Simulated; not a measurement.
# ScV2O8K3, a composed functional: a self-consistent calculation at fixed positions

Program: an electronic-structure code (development build), plane waves with its own PAW datasets. The cell is disordered. It was generated, and needn't be a real material.

## Input

Lengths are in Å, energies in eV and positions fractional. Keys for the starting density, mixing and convergence are left out.

```yaml
crystal:
  lattice:
    - [5.895859, 0.023043, -0.064175]
    - [0.072375, 6.441941, -0.210314]
    - [0.574446, -0.100828, 6.012214]
  atoms:
    - { symbol: Sc, position: [0.351543, 0.234633, 0.68011] }
    - { symbol: V, position: [0.27714, 0.918965, 0.237184] }
    - { symbol: V, position: [0.726179, 0.052834, 0.201189] }
    - { symbol: O, position: [0.506837, 0.784697, 0.860687] }
    - { symbol: O, position: [0.978667, 0.044076, 0.467511] }
    - { symbol: O, position: [0.941211, 0.761826, 0.18612] }
    - { symbol: O, position: [0.848855, 0.200624, 0.723406] }
    - { symbol: O, position: [0.660832, 0.461888, 0.717888] }
    - { symbol: O, position: [0.917878, 0.4528, 0.963846] }
    - { symbol: O, position: [0.522308, 0.922, 0.511208] }
    - { symbol: O, position: [0.165248, 0.206192, 0.063983] }
    - { symbol: K, position: [0.494712, 0.47888, 0.124124] }
    - { symbol: K, position: [0.972986, 0.432549, 0.397063] }
    - { symbol: K, position: [0.082458, 0.813671, 0.780766] }
kpoints:
  mp_grid: { grid: [3, 3, 3], shift: [0.5, 0.5, 0.0] }
magnetization:
  spin_polarized: false
scf:
  occupations: { method: fermi_dirac }
  lower_state_search: "off"
hamiltonian:
  pseudopotentials: { kind: paw }
  xc:
    exchange: { pbe: { weight: 1.0, kappa: 0.649, mu: 0.2763 } }
    correlation: { pbe: { weight: 1.0, beta: 0.046 } }
basis:
  ecutwfc: 420
```

## Result

- Free energy: -17228.0143 eV per cell, -1230.5725 eV per atom (its zero depends on the PAW datasets)
- Energy extrapolated to zero smearing: -17227.7529 eV per cell
- Valence electrons: 112
- k-points at the start of the run: 14
- Spin: not polarised

Electrons near each atom are the smooth valence density's integral over a sphere (radii in Å: Sc 1.40, V 1.40, O 0.95, K 1.40). The spheres may overlap, only waves up to 11 Å⁻¹ are summed, and the values aren't ionic charges.

| Atom | Electrons |
|---|---|
| Sc 1 | 9.19 |
| V 2 | 11.71 |
| V 3 | 11.58 |
| O 4 | 5.32 |
| O 5 | 5.45 |
| O 6 | 5.44 |
| O 7 | 5.28 |
| O 8 | 5.33 |
| O 9 | 5.28 |
| O 10 | 5.40 |
| O 11 | 5.44 |
| K 12 | 7.95 |
| K 13 | 7.98 |
| K 14 | 7.93 |

Long-wave Fourier components of the smooth valence density, as its integral over the cell times exp(-iG·r), in electrons:

| h k l | d, Å | Re | Im |
|---|---|---|---|
| 0 1 0 | 6.437 | 14.7 | -5.83 |
| 0 0 1 | 6.012 | 4.68 | -7.60 |
| 1 0 0 | 5.874 | 5.05 | 1.31 |
| 0 1 -1 | 4.506 | -13.4 | 16.7 |
| 1 0 1 | 4.392 | -1.89 | -5.47 |
| 1 1 0 | 4.382 | 3.09 | -9.83 |
| 1 -1 0 | 4.297 | -5.15 | -4.81 |
| 0 1 1 | 4.289 | -2.26 | -7.17 |
| 1 0 -1 | 4.033 | -1.08 | 3.82 |
| 1 -1 1 | 3.665 | 9.37 | 3.50 |
| 1 1 1 | 3.592 | 6.72 | 0.97 |
| 1 1 -1 | 3.492 | -1.42 | -1.33 |
| 1 -1 -1 | 3.348 | -0.55 | -6.51 |
| 0 2 0 | 3.219 | 7.84 | 13.8 |

This state isn't known to be the ground state.
